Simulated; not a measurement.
# Cu2CaS2, a composed functional: a self-consistent calculation at fixed positions

Program: an electronic-structure code (development build), plane waves with its own PAW datasets. The cell is strained, with displaced atoms. It was generated, and needn't be a real material.

## Input

Lengths are in Å, energies in eV and positions fractional. Keys for the starting density, mixing and convergence are left out.

```yaml
crystal:
  lattice:
    - [1.952459, 3.430362, -0.014271]
    - [-1.848808, 3.370519, 0.029869]
    - [-0.073078, 0.01491, 6.30037]
  atoms:
    - { symbol: Cu, position: [0.3041, 0.384335, 0.358569], spin: 1.0 }
    - { symbol: Cu, position: [0.660471, 0.629476, 0.629935], spin: 1.0 }
    - { symbol: Ca, position: [0.97729, 0.025692, 0.970133] }
    - { symbol: S, position: [0.33115, 0.343693, 0.748056] }
    - { symbol: S, position: [0.665559, 0.663936, 0.25004] }
kpoints:
  mp_grid: { grid: [3, 3, 2], shift: [0, 0, 0] }
magnetization:
  spin_polarized: true
scf:
  occupations: { method: fermi_dirac, width: 0.0264 }
hamiltonian:
  pseudopotentials: { kind: paw }
  xc:
    exchange: pbe
    correlation: pbe
    exx: { coeff: 0.17, omega: 0.258 }
basis:
  ecutwfc: 420
```

## Result

The hybrid ran on the mesh above. Its free energy and density were then corrected to a 5×6×3 mesh, by adding the change that a PBE run showed between the two meshes.

- Free energy: -16875.9148 eV per cell, -3375.1830 eV per atom (its zero depends on the PAW datasets)
- Valence electrons: 60
- k-points at the start of the run: 10
- Spin: collinear, with every site's spin moment under 0.01 μB

Electrons near each atom are the smooth valence density's integral over a sphere (radii in Å: Cu 1.40, Ca 1.40, S 1.32). The spheres may overlap, only waves up to 11 Å⁻¹ are summed, and the values aren't ionic charges.

| Atom | Electrons |
|---|---|
| Cu 1 | 18.73 |
| Cu 2 | 18.76 |
| Ca 3 | 8.64 |
| S 4 | 5.64 |
| S 5 | 5.56 |

Long-wave Fourier components of the smooth valence density, as its integral over the cell times exp(-iG·r), in electrons:

| h k l | d, Å | Re | Im |
|---|---|---|---|
| 0 0 1 | 6.299 | -15.1 | 0.69 |
| 1 1 0 | 3.399 | -6.39 | -0.72 |
| 1 0 0 | 3.361 | -10.3 | -0.65 |
| 0 1 0 | 3.273 | -19.1 | 0.03 |
| 0 0 2 | 3.150 | -4.32 | 1.83 |
| 1 1 1 | 2.998 | 27.6 | 3.79 |
| 1 0 -1 | 2.988 | 29.1 | 1.86 |
| 1 1 -1 | 2.985 | -4.73 | -1.72 |
| 1 0 1 | 2.943 | -1.56 | 0.19 |
| 0 1 1 | 2.932 | 8.29 | 0.06 |
| 0 1 -1 | 2.878 | 29.4 | -4.00 |
| 1 0 -2 | 2.319 | -15.5 | -1.85 |
| 1 1 2 | 2.316 | -17.2 | -1.69 |
| 1 1 -2 | 2.304 | 30.3 | -1.81 |

This state isn't known to be the ground state.
